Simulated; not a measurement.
# Au5K, r2SCAN: a self-consistent calculation at fixed positions

Program: an electronic-structure code (development build), plane waves with its own PAW datasets. The cell is disordered. It was generated, and needn't be a real material.

## Input

Lengths are in Å, energies in eV and positions fractional. Keys for the starting density, mixing and convergence are left out.

```yaml
crystal:
  lattice:
    - [6.556985, 0.462548, 0.320177]
    - [-0.294753, 3.901995, -0.874972]
    - [-0.002982, 0.16785, 5.427362]
  atoms:
    - { symbol: Au, position: [0.464322, 0.857591, 0.238106] }
    - { symbol: Au, position: [0.423439, 0.264612, 0.902288] }
    - { symbol: Au, position: [0.76049, 0.400974, 0.257389] }
    - { symbol: Au, position: [0.260862, 0.684809, 0.637003] }
    - { symbol: Au, position: [0.05281, 0.944462, 0.29646] }
    - { symbol: K, position: [0.804025, 0.789947, 0.806431] }
kpoints:
  mp_grid: { grid: [3, 5, 4], shift: [0.0, 0.0, 0.0] }
magnetization:
  spin_polarized: false
scf:
  occupations: { method: fermi_dirac }
  lower_state_search: "off"
hamiltonian:
  pseudopotentials: { kind: paw }
  xc: r2scan
basis:
  ecutwfc: 500
```

## Result

- Free energy: -67359.5356 eV per cell, -11226.5893 eV per atom (its zero depends on the PAW datasets)
- Energy extrapolated to zero smearing: -67359.5114 eV per cell
- Valence electrons: 104
- k-points at the start of the run: 31
- Spin: not polarised

Electrons near each atom are the smooth valence density's integral over a sphere (radii in Å: Au 1.40, K 1.40). The spheres may overlap, only waves up to 11 Å⁻¹ are summed, and the values aren't ionic charges.

| Atom | Electrons |
|---|---|
| Au 1 | 17.90 |
| Au 2 | 17.86 |
| Au 3 | 17.84 |
| Au 4 | 17.84 |
| Au 5 | 17.81 |
| K 6 | 7.93 |

Long-wave Fourier components of the smooth valence density, as the integral over the cell of the density times exp(-iG·r), in electrons:

| h k l | d, Å | Re | Im |
|---|---|---|---|
| 1 0 0 | 6.573 | -13.1 | -10.0 |
| 0 0 1 | 5.327 | 0.97 | -19.5 |
| 1 0 1 | 4.240 | 1.86 | 0.23 |
| 1 0 -1 | 4.044 | -30.1 | 12.6 |
| 0 1 0 | 3.938 | 5.27 | 12.5 |
| 0 1 -1 | 3.495 | 0.36 | -4.18 |
| 1 -1 0 | 3.387 | -7.16 | -15.5 |
| 1 1 0 | 3.369 | 16.7 | -2.93 |
| 2 0 0 | 3.286 | -0.68 | 14.8 |
| 1 -1 1 | 3.135 | 4.08 | -0.28 |
| 1 1 -1 | 3.040 | 15.9 | 17.5 |
| 0 1 1 | 2.916 | 0.47 | -25.6 |
| 2 0 1 | 2.859 | 0.34 | -5.83 |
| 2 0 -1 | 2.739 | 18.6 | 24.4 |

This state isn't known to be the ground state.
